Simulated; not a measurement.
# Cu2Rh4S8, r2SCAN: a self-consistent calculation at fixed positions

Program: an electronic-structure code (development build), plane waves with its own PAW datasets. The cell matches entry 9012162 of the Crystallography Open Database, at 1.015 times its volume per atom.

## Input

Lengths are in Å, energies in eV and positions fractional. Keys for the starting density, mixing and convergence are left out.

```yaml
crystal:
  lattice:
    - [0.0, 4.97013354, 4.97013354]
    - [4.97013354, 0.0, 4.97013354]
    - [4.97013354, 4.97013354, 0.0]
  atoms:
    - { symbol: Cu, position: [0.0, 0.0, 0.0] }
    - { symbol: Cu, position: [0.25, 0.25, 0.25] }
    - { symbol: Rh, position: [0.625, 0.625, 0.625] }
    - { symbol: Rh, position: [0.125, 0.625, 0.625] }
    - { symbol: Rh, position: [0.625, 0.625, 0.125] }
    - { symbol: Rh, position: [0.625, 0.125, 0.625] }
    - { symbol: S, position: [0.384, 0.384, 0.384] }
    - { symbol: S, position: [0.402, 0.866, 0.866] }
    - { symbol: S, position: [0.384, 0.384, 0.848] }
    - { symbol: S, position: [0.866, 0.402, 0.866] }
    - { symbol: S, position: [0.848, 0.384, 0.384] }
    - { symbol: S, position: [0.866, 0.866, 0.866] }
    - { symbol: S, position: [0.384, 0.848, 0.384] }
    - { symbol: S, position: [0.866, 0.866, 0.402] }
kpoints:
  mp_grid: { grid: [3, 3, 3], shift: [0.0, 0.0, 0.0] }
magnetization:
  spin_polarized: false
scf:
  occupations: { method: methfessel_paxton, width: 0.0373 }
  lower_state_search: "off"
hamiltonian:
  pseudopotentials: { kind: paw }
  xc: r2scan
basis:
  ecutwfc: 500
```

## Result

- Free energy: -46178.0541 eV per cell, -3298.4324 eV per atom (its zero depends on the PAW datasets)
- Energy extrapolated to zero smearing: -46178.0543 eV per cell
- Valence electrons: 154
- k-points at the start of the run: 4
- Spin: not polarised

Electrons near each atom are the smooth valence density's integral over a sphere (radii in Å: Cu 1.40, Rh 1.40, S 1.32). The spheres may overlap, only waves up to 11 Å⁻¹ are summed, and the values aren't ionic charges.

| Atom | Electrons |
|---|---|
| Cu 1 | 18.71 |
| Cu 2 | 18.71 |
| Rh 3 | 16.47 |
| Rh 4 | 16.47 |
| Rh 5 | 16.47 |
| Rh 6 | 16.47 |
| S 7 | 5.44 |
| S 8 | 5.44 |
| S 9 | 5.44 |
| S 10 | 5.44 |
| S 11 | 5.44 |
| S 12 | 5.44 |
| S 13 | 5.44 |
| S 14 | 5.44 |

Long-wave Fourier components of the smooth valence density, as its integral over the cell times exp(-iG·r), in electrons:

| h k l | d, Å | Re | Im |
|---|---|---|---|
| 0 0 1 | 5.739 | -5.69 | 5.69 |
| 0 1 0 | 5.739 | -5.69 | 5.69 |
| 1 0 0 | 5.739 | -5.69 | 5.69 |
| 1 1 1 | 5.739 | -5.69 | -5.69 |
| 0 1 -1 | 3.514 | 31.3 | 0.00 |
| 1 0 -1 | 3.514 | 31.3 | 0.00 |
| 1 1 2 | 3.514 | 31.3 | 0.00 |
| 1 2 1 | 3.514 | 31.3 | 0.00 |
| 1 -1 0 | 3.514 | 31.3 | 0.00 |
| 2 1 1 | 3.514 | 31.3 | 0.00 |
| 0 1 2 | 2.997 | 29.2 | 29.2 |
| 0 2 1 | 2.997 | 29.2 | 29.2 |
| 1 0 2 | 2.997 | 29.2 | 29.2 |
| 1 1 -1 | 2.997 | 29.2 | -29.2 |

This state isn't known to be the ground state.
